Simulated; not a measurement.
# Sn8O8La8, LDA: a self-consistent calculation at fixed positions

Program: an electronic-structure code (development build), plane waves with its own PAW datasets. The cell is disordered. It was generated, and needn't be a real material.

## Input

Lengths are in Å, energies in eV and positions fractional. Keys for the starting density, mixing and convergence are left out.

```yaml
crystal:
  lattice:
    - [7.222093, 1.850302, 0.869209]
    - [1.533713, 8.728565, -0.090184]
    - [-0.284161, 1.795862, 7.719224]
  atoms:
    - { symbol: Sn, position: [0.143155, 0.795645, 0.081011] }
    - { symbol: Sn, position: [0.334665, 0.239574, 0.04085] }
    - { symbol: Sn, position: [0.445188, 0.758696, 0.87046] }
    - { symbol: Sn, position: [0.772391, 0.125176, 0.221689] }
    - { symbol: Sn, position: [0.22724, 0.183993, 0.764613] }
    - { symbol: Sn, position: [0.913864, 0.305787, 0.993942] }
    - { symbol: Sn, position: [0.448977, 0.947282, 0.578819] }
    - { symbol: Sn, position: [0.121842, 0.942605, 0.727212] }
    - { symbol: O, position: [0.814428, 0.06154, 0.785807] }
    - { symbol: O, position: [0.72638, 0.757931, 0.791113] }
    - { symbol: O, position: [0.301943, 0.331067, 0.282929] }
    - { symbol: O, position: [0.611715, 0.774605, 0.404913] }
    - { symbol: O, position: [0.192915, 0.603163, 0.338964] }
    - { symbol: O, position: [0.112037, 0.050365, 0.979879] }
    - { symbol: O, position: [0.666513, 0.689271, 0.630157] }
    - { symbol: O, position: [0.456502, 0.412178, 0.900323] }
    - { symbol: La, position: [0.064639, 0.576751, 0.890109] }
    - { symbol: La, position: [0.524583, 0.490148, 0.174177] }
    - { symbol: La, position: [0.194715, 0.012965, 0.293327] }
    - { symbol: La, position: [0.669459, 0.910921, 0.041821] }
    - { symbol: La, position: [0.883284, 0.48345, 0.398157] }
    - { symbol: La, position: [0.375985, 0.643156, 0.564327] }
    - { symbol: La, position: [0.570521, 0.229344, 0.555667] }
    - { symbol: La, position: [0.892499, 0.837067, 0.508907] }
kpoints:
  mp_grid: { grid: [3, 3, 3], shift: [0.5, 0.5, 0.0] }
magnetization:
  spin_polarized: false
scf:
  occupations: { method: fermi_dirac }
  lower_state_search: "off"
hamiltonian:
  pseudopotentials: { kind: paw }
  xc: lda
basis:
  ecutwfc: 420
```

## Result

- Free energy: -100081.5483 eV per cell, -4170.0645 eV per atom (its zero depends on the PAW datasets)
- Energy extrapolated to zero smearing: -100081.2762 eV per cell
- Valence electrons: 248
- k-points at the start of the run: 14
- Spin: not polarised

Electrons near each atom are the smooth valence density's integral over a sphere (radii in Å: Sn 1.40, O 0.95, La 1.40). The spheres may overlap, only waves up to 11 Å⁻¹ are summed, and the values aren't ionic charges.

| Atom | Electrons |
|---|---|
| Sn 1 | 12.67 |
| Sn 2 | 12.65 |
| Sn 3 | 12.89 |
| Sn 4 | 12.72 |
| Sn 5 | 12.70 |
| Sn 6 | 12.58 |
| Sn 7 | 12.93 |
| Sn 8 | 12.81 |
| O 9 | 5.55 |
| O 10 | 5.66 |
| O 11 | 5.50 |
| O 12 | 5.60 |
| O 13 | 5.51 |
| O 14 | 5.72 |
| O 15 | 5.62 |
| O 16 | 5.52 |
| La 17 | 8.41 |
| La 18 | 8.43 |
| La 19 | 8.47 |
| La 20 | 8.33 |
| La 21 | 8.17 |
| La 22 | 8.48 |
| La 23 | 8.37 |
| La 24 | 8.42 |

Long-wave Fourier components of the smooth valence density, as its integral over the cell times exp(-iG·r), in electrons:

| h k l | d, Å | Re | Im |
|---|---|---|---|
| 0 1 0 | 7.976 | 27.2 | 9.34 |
| 0 0 1 | 7.747 | 19.5 | 12.9 |
| 1 0 0 | 6.842 | -8.46 | -20.9 |
| 1 1 0 | 6.637 | 4.89 | -9.42 |
| 0 1 1 | 6.093 | -18.7 | -5.18 |
| 1 1 1 | 5.606 | 31.1 | -13.4 |
| 1 0 1 | 5.276 | 24.8 | -18.7 |
| 0 1 -1 | 5.141 | 13.2 | -34.8 |
| 1 0 -1 | 4.992 | 5.93 | -8.27 |
| 1 1 -1 | 4.617 | -9.43 | 11.5 |
| 1 -1 0 | 4.408 | 11.2 | 3.34 |
| 1 2 0 | 4.245 | 13.6 | -2.21 |
| 1 2 1 | 4.111 | -1.22 | 17.0 |
| 0 2 0 | 3.988 | -18.2 | 2.29 |

This state isn't known to be the ground state.
